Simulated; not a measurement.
# NbK2Cl6, PBE: a self-consistent calculation at fixed positions

Program: an electronic-structure code (development build), plane waves with its own PAW datasets. The cell is a known structure type with other elements put in, at an estimated volume. It was generated, and needn't be a real material.

## Input

Lengths are in Å, energies in eV and positions fractional. Keys for the starting density, mixing and convergence are left out.

```yaml
crystal:
  lattice:
    - [0.0, 4.97406578, 4.97406578]
    - [4.97406578, 0.0, 4.97406578]
    - [4.97406578, 4.97406578, 0.0]
  atoms:
    - { symbol: Nb, position: [0.0, 0.0, 0.0], spin: 1.0 }
    - { symbol: K, position: [0.25, 0.25, 0.25] }
    - { symbol: K, position: [0.75, 0.75, 0.75] }
    - { symbol: Cl, position: [0.761449519, 0.238550481, 0.238550481] }
    - { symbol: Cl, position: [0.238550481, 0.761449519, 0.761449519] }
    - { symbol: Cl, position: [0.238550481, 0.761449519, 0.238550481] }
    - { symbol: Cl, position: [0.761449519, 0.238550481, 0.761449519] }
    - { symbol: Cl, position: [0.238550481, 0.238550481, 0.761449519] }
    - { symbol: Cl, position: [0.761449519, 0.761449519, 0.238550481] }
kpoints:
  mp_grid: { grid: [3, 3, 3], shift: [0.0, 0.0, 0.0] }
magnetization:
  spin_polarized: true
scf:
  occupations: { method: gaussian, width: 0.0546 }
hamiltonian:
  pseudopotentials: { kind: paw }
  xc: pbe
basis:
  ecutwfc: 420
```

## Result

- Free energy: -14119.2879 eV per cell, -1568.8098 eV per atom (its zero depends on the PAW datasets)
- Energy extrapolated to zero smearing: -14119.2809 eV per cell
- Valence electrons: 73
- k-points at the start of the run: 4
- Spin: collinear
- Total spin moment of the cell: about 1.0 μB

Electrons near each atom are the smooth valence density's integral over a sphere (radii in Å: Nb 1.40, K 1.40, Cl 1.28). The spheres may overlap, only waves up to 11 Å⁻¹ are summed, and the values aren't ionic charges. The spin moments are the program's own, from other spheres that don't overlap.

| Atom | Electrons | Spin moment, μB |
|---|---|---|
| Nb 1 | 11.47 | 0.59 |
| K 2 | 7.78 | 0.00 |
| K 3 | 7.78 | 0.00 |
| Cl 4 | 6.27 | 0.00 |
| Cl 5 | 6.27 | 0.00 |
| Cl 6 | 6.27 | 0.00 |
| Cl 7 | 6.27 | 0.00 |
| Cl 8 | 6.27 | 0.00 |
| Cl 9 | 6.27 | 0.00 |

Long-wave Fourier components of the smooth valence density, as its integral over the cell times exp(-iG·r), in electrons:

| h k l | d, Å | Re | Im |
|---|---|---|---|
| 0 0 1 | 5.744 | 13.0 | 0.00 |
| 0 1 0 | 5.744 | 13.0 | 0.00 |
| 1 0 0 | 5.744 | 13.0 | 0.00 |
| 1 1 1 | 5.744 | 13.0 | 0.00 |
| 0 1 1 | 4.974 | 7.13 | 0.00 |
| 1 0 1 | 4.974 | 7.13 | 0.00 |
| 1 1 0 | 4.974 | 7.13 | 0.00 |
| 0 1 -1 | 3.517 | 10.8 | 0.00 |
| 1 0 -1 | 3.517 | 10.8 | 0.00 |
| 1 1 2 | 3.517 | 10.8 | 0.00 |
| 1 2 1 | 3.517 | 10.8 | 0.00 |
| 1 -1 0 | 3.517 | 10.8 | 0.00 |
| 2 1 1 | 3.517 | 10.8 | 0.00 |
| 0 1 2 | 2.999 | 6.15 | 0.00 |

This state isn't known to be the ground state.
